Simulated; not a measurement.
# BaV2As2O8, r2SCAN +U: a self-consistent calculation at fixed positions

Program: an electronic-structure code (development build), plane waves with its own PAW datasets. The cell is a known structure type with other elements put in, at an estimated volume. It was generated, and needn't be a real material.

## Input

Lengths are in Å, energies in eV and positions fractional. Keys for the starting density, mixing and convergence are left out.

```yaml
crystal:
  lattice:
    - [5.0964425, 0.0, 0.0]
    - [-2.54822075, 4.41364943, 0.0]
    - [0.0, -2.94242959, 7.97020657]
  atoms:
    - { symbol: Ba, position: [0.0, 0.0, 0.0] }
    - { symbol: V, position: [0.17014, 0.34028, 0.51042] }
    - { symbol: V, position: [0.82986, 0.65972, 0.48958] }
    - { symbol: As, position: [0.42524, 0.85058, 0.27582] }
    - { symbol: As, position: [0.57476, 0.14942, 0.72418] }
    - { symbol: O, position: [0.35475, 0.7096, 0.06435] }
    - { symbol: O, position: [0.64525, 0.2904, 0.93565] }
    - { symbol: O, position: [0.13106, 0.56702, 0.34428] }
    - { symbol: O, position: [0.77726, 0.90832, 0.34428] }
    - { symbol: O, position: [0.43596, 0.21322, 0.34428] }
    - { symbol: O, position: [0.86894, 0.43298, 0.65572] }
    - { symbol: O, position: [0.22274, 0.09168, 0.65572] }
    - { symbol: O, position: [0.56404, 0.78678, 0.65572] }
kpoints:
  mp_grid: { grid: [4, 4, 3], shift: [0.0, 0.0, 0.0] }
magnetization:
  spin_polarized: false
scf:
  occupations: { method: fermi_dirac, width: 0.1482 }
  lower_state_search: "off"
hamiltonian:
  pseudopotentials: { kind: paw }
  xc: r2scan
  hubbard:
    projectors: all-electron-ortho-atomic
    sites: [{ species: V, l: d, u_eff: 5.61 }]
basis:
  ecutwfc: 500
```

## Result

- Free energy: -26071.4237 eV per cell, -2005.4941 eV per atom (its zero depends on the PAW datasets)
- Energy extrapolated to zero smearing: -26071.2664 eV per cell
- Valence electrons: 114
- k-points at the start of the run: 26
- Spin: not polarised

Electrons near each atom are the smooth valence density's integral over a sphere (radii in Å: Ba 1.40, V 1.40, As 1.40, O 0.95). The spheres may overlap, only waves up to 11 Å⁻¹ are summed, and the values aren't ionic charges.

| Atom | Electrons |
|---|---|
| Ba 1 | 7.26 |
| V 2 | 12.26 |
| V 3 | 12.26 |
| As 4 | 16.39 |
| As 5 | 16.39 |
| O 6 | 5.76 |
| O 7 | 5.76 |
| O 8 | 5.82 |
| O 9 | 5.82 |
| O 10 | 5.81 |
| O 11 | 5.82 |
| O 12 | 5.82 |
| O 13 | 5.81 |

Eigenvalues of the Hubbard occupation matrices (for one spin):

- V 2 3d: 0.05 0.10 0.10 0.75 0.75
- V 3 3d: 0.05 0.10 0.10 0.75 0.75

Long-wave Fourier components of the smooth valence density, as its integral over the cell times exp(-iG·r), in electrons:

| h k l | d, Å | Re | Im |
|---|---|---|---|
| 0 0 1 | 7.970 | -28.8 | 0.00 |
| 1 0 0 | 4.340 | -12.9 | 0.00 |
| 0 1 -1 | 4.340 | -12.9 | 0.00 |
| 1 -1 0 | 4.340 | -12.9 | 0.00 |
| 0 1 0 | 4.141 | 7.20 | 0.00 |
| 1 0 -1 | 4.141 | 7.20 | 0.00 |
| 1 -1 1 | 4.141 | 7.18 | 0.00 |
| 0 0 2 | 3.985 | -1.32 | 0.00 |
| 1 0 1 | 3.551 | -19.3 | 0.00 |
| 1 -1 -1 | 3.551 | -19.3 | 0.00 |
| 0 1 -2 | 3.551 | -19.3 | 0.00 |
| 0 1 1 | 3.243 | 29.0 | 0.00 |
| 1 0 -2 | 3.243 | 29.0 | 0.00 |
| 1 -1 2 | 3.243 | 29.0 | 0.00 |

A later search on this cell and these settings reached a state 47 meV per atom lower, so the state above isn't the ground state.
